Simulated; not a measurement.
# Ti2Sb3Cu, PBE0: a self-consistent calculation at fixed positions

Program: an electronic-structure code (development build), plane waves with its own PAW datasets. The cell is a crystal's, with a point defect. It was generated, and needn't be a real material.

## Input

Lengths are in Å, energies in eV and positions fractional. Keys for the starting density, mixing and convergence are left out.

```yaml
crystal:
  lattice:
    - [4.082613, 0.040209, -0.021932]
    - [0.040209, 3.912082, 0.085859]
    - [-0.048319, 0.189156, 8.814916]
  atoms:
    - { symbol: Ti, position: [0.99992, 0.524857, 0.398383] }
    - { symbol: Sb, position: [0.475695, 0.006281, 0.607705] }
    - { symbol: Ti, position: [0.997871, 0.547908, 0.71749] }
    - { symbol: Sb, position: [0.476556, 0.986066, 0.286623] }
    - { symbol: Sb, position: [0.475897, 0.491877, 0.986947] }
    - { symbol: Cu, position: [0.015793, 0.987913, 0.002501] }
kpoints:
  mp_grid: { grid: [3, 3, 1], shift: [0, 0, 0] }
magnetization:
  spin_polarized: false
scf:
  occupations: { method: fermi_dirac }
hamiltonian:
  pseudopotentials: { kind: paw }
  xc: pbe0
basis:
  ecutwfc: 420
```

## Result

The hybrid ran on the mesh above. Its free energy and density were then corrected to a 5×5×2 mesh, by adding the change that a PBE run showed between the two meshes.

- Free energy: -31086.0503 eV per cell, -5181.0084 eV per atom (its zero depends on the PAW datasets)
- Valence electrons: 88
- k-points at the start of the run: 5
- Spin: not polarised

Electrons near each atom are the smooth valence density's integral over a sphere (radii in Å: Ti 1.40, Sb 1.40, Cu 1.40). The spheres may overlap, only waves up to 11 Å⁻¹ are summed, and the values aren't ionic charges.

| Atom | Electrons |
|---|---|
| Ti 1 | 10.54 |
| Sb 2 | 13.14 |
| Ti 3 | 10.58 |
| Sb 4 | 13.17 |
| Sb 5 | 13.02 |
| Cu 6 | 18.29 |

Long-wave Fourier components of the smooth valence density, as its integral over the cell times exp(-iG·r), in electrons:

| h k l | d, Å | Re | Im |
|---|---|---|---|
| 0 0 1 | 8.808 | 6.98 | 0.33 |
| 0 0 2 | 4.404 | 14.4 | 0.34 |
| 1 0 0 | 4.082 | 1.34 | -6.49 |
| 0 1 0 | 3.909 | 9.92 | 5.18 |
| 1 0 -1 | 3.720 | 7.96 | -7.27 |
| 1 0 1 | 3.687 | 6.97 | 4.12 |
| 0 1 1 | 3.632 | 2.97 | -8.27 |
| 0 1 -1 | 3.516 | 3.95 | 6.52 |
| 1 0 -2 | 3.011 | 8.04 | -8.69 |
| 0 1 2 | 2.989 | 3.15 | -12.2 |
| 1 0 2 | 2.977 | 7.02 | 4.70 |
| 0 0 3 | 2.936 | 38.7 | 3.88 |
| 0 1 -2 | 2.862 | 4.83 | 8.50 |
| 1 1 0 | 2.852 | -7.59 | 1.56 |

This state isn't known to be the ground state.
